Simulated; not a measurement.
# As2H2Pt, BLYP: a self-consistent calculation at fixed positions

Program: an electronic-structure code (development build), plane waves with its own PAW datasets. The cell is a known structure type with other elements put in, at an estimated volume. It was generated, and needn't be a real material.

## Input

Lengths are in Å, energies in eV and positions fractional. Keys for the starting density, mixing and convergence are left out.

```yaml
crystal:
  lattice:
    - [2.094143, 3.627159, 0.0]
    - [-2.094143, 3.627159, 0.0]
    - [0.0, 0.0, 4.479822]
  atoms:
    - { symbol: As, position: [0.3333, 0.3334, 0.4656] }
    - { symbol: As, position: [0.6667, 0.6666, 0.5344] }
    - { symbol: H, position: [0.3333, 0.3334, 0.1067] }
    - { symbol: H, position: [0.6667, 0.6666, 0.8933] }
    - { symbol: Pt, position: [0.0, 0.0, 0.0] }
kpoints:
  mp_grid: { grid: [5, 5, 4], shift: [0.0, 0.0, 0.5] }
magnetization:
  spin_polarized: false
scf:
  occupations: { method: cold, width: 0.0273 }
  lower_state_search: "off"
hamiltonian:
  pseudopotentials: { kind: paw }
  xc: blyp
basis:
  ecutwfc: 420
```

## Result

- Free energy: -22310.4453 eV per cell, -4462.0891 eV per atom (its zero depends on the PAW datasets)
- Energy extrapolated to zero smearing: -22310.4453 eV per cell
- Valence electrons: 50
- k-points at the start of the run: 30
- Spin: not polarised

Electrons near each atom are the smooth valence density's integral over a sphere (radii in Å: As 1.40, H 0.66, Pt 1.40). The spheres may overlap, only waves up to 11 Å⁻¹ are summed, and the values aren't ionic charges.

| Atom | Electrons |
|---|---|
| As 1 | 14.28 |
| As 2 | 14.28 |
| H 3 | 0.65 |
| H 4 | 0.65 |
| Pt 5 | 16.77 |

Long-wave Fourier components of the smooth valence density, as its integral over the cell times exp(-iG·r), in electrons:

| h k l | d, Å | Re | Im |
|---|---|---|---|
| 0 0 1 | 4.480 | -8.30 | 0.00 |
| 0 1 0 | 3.627 | 0.80 | 0.00 |
| 1 1 0 | 3.627 | 0.82 | 0.00 |
| 1 0 0 | 3.627 | 0.82 | 0.00 |
| 0 1 1 | 2.819 | 14.9 | 0.00 |
| 0 1 -1 | 2.819 | 23.5 | 0.00 |
| 1 0 1 | 2.819 | 14.9 | 0.00 |
| 1 0 -1 | 2.819 | 23.5 | 0.00 |
| 1 1 1 | 2.819 | 23.5 | 0.00 |
| 1 1 -1 | 2.819 | 14.9 | 0.00 |
| 0 0 2 | 2.240 | 22.5 | 0.00 |
| 1 2 0 | 2.094 | 22.9 | 0.00 |
| 1 -1 0 | 2.094 | 22.9 | 0.00 |
| 2 1 0 | 2.094 | 22.9 | 0.00 |

This state isn't known to be the ground state.
